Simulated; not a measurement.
# Ba3MgNb2O9, PBE: a self-consistent calculation at fixed positions

Program: an electronic-structure code (development build), plane waves with its own PAW datasets. The cell is strained, with displaced atoms. It was generated, and needn't be a real material.

## Input

Lengths are in Å, energies in eV and positions fractional. Keys for the starting density, mixing and convergence are left out.

```yaml
crystal:
  lattice:
    - [5.930496, -0.016195, -0.095738]
    - [-2.979273, 4.914412, 0.057718]
    - [-0.11749, 0.013956, 7.143702]
  atoms:
    - { symbol: Ba, position: [0.330164, 0.662354, 0.662735] }
    - { symbol: Ba, position: [0.667856, 0.342652, 0.329839] }
    - { symbol: Ba, position: [0.005053, 0.001126, 0.999988] }
    - { symbol: Mg, position: [0.000496, 0.008149, 0.502202] }
    - { symbol: Nb, position: [0.328705, 0.67071, 0.177092] }
    - { symbol: Nb, position: [0.657174, 0.325517, 0.825629] }
    - { symbol: O, position: [0.491901, 0.00458, 0.010659] }
    - { symbol: O, position: [0.005164, 0.500961, 0.993811] }
    - { symbol: O, position: [0.489711, 0.499502, 0.004727] }
    - { symbol: O, position: [0.17355, 0.336692, 0.324306] }
    - { symbol: O, position: [0.655467, 0.833759, 0.320056] }
    - { symbol: O, position: [0.166768, 0.826441, 0.311885] }
    - { symbol: O, position: [0.336864, 0.167904, 0.672816] }
    - { symbol: O, position: [0.826414, 0.660144, 0.67577] }
    - { symbol: O, position: [0.821891, 0.160817, 0.669937] }
kpoints:
  mp_grid: { grid: [4, 4, 3], shift: [0.0, 0.0, 0.0] }
magnetization:
  spin_polarized: false
scf:
  occupations: { method: fermi_dirac, width: 0.0682 }
  lower_state_search: "off"
hamiltonian:
  pseudopotentials: { kind: paw }
  xc: pbe
basis:
  ecutwfc: 420
```

## Result

- Free energy: -34005.1585 eV per cell, -2267.0106 eV per atom (its zero depends on the PAW datasets)
- Energy extrapolated to zero smearing: -34005.1585 eV per cell
- Valence electrons: 120
- k-points at the start of the run: 26
- Spin: not polarised

Electrons near each atom are the smooth valence density's integral over a sphere (radii in Å: Ba 1.40, Mg 1.40, Nb 1.40, O 0.95). The spheres may overlap, only waves up to 11 Å⁻¹ are summed, and the values aren't ionic charges.

| Atom | Electrons |
|---|---|
| Ba 1 | 7.39 |
| Ba 2 | 7.40 |
| Ba 3 | 7.41 |
| Mg 4 | 9.51 |
| Nb 5 | 12.15 |
| Nb 6 | 11.82 |
| O 7 | 5.75 |
| O 8 | 5.72 |
| O 9 | 5.69 |
| O 10 | 5.73 |
| O 11 | 5.73 |
| O 12 | 5.73 |
| O 13 | 5.73 |
| O 14 | 5.71 |
| O 15 | 5.68 |

Long-wave Fourier components of the smooth valence density, as its integral over the cell times exp(-iG·r), in electrons:

| h k l | d, Å | Re | Im |
|---|---|---|---|
| 0 0 1 | 7.141 | 2.88 | -0.90 |
| 1 -1 0 | 5.086 | -1.98 | 0.00 |
| 1 0 0 | 5.062 | -2.56 | -1.48 |
| 0 1 0 | 4.906 | -1.42 | -0.49 |
| 1 -1 -1 | 4.203 | -24.9 | -1.95 |
| 1 0 -1 | 4.181 | 3.13 | -1.36 |
| 1 -1 1 | 4.085 | 1.99 | -0.46 |
| 1 0 1 | 4.080 | -24.9 | -0.89 |
| 0 1 1 | 4.051 | 3.44 | 0.60 |
| 0 1 -1 | 4.037 | -24.8 | 0.34 |
| 0 0 2 | 3.570 | -5.02 | -1.82 |
| 1 -1 -2 | 2.964 | 2.09 | 0.58 |
| 2 -1 0 | 2.964 | 16.7 | 0.77 |
| 1 0 -2 | 2.954 | 16.9 | -0.78 |

This state isn't known to be the ground state.
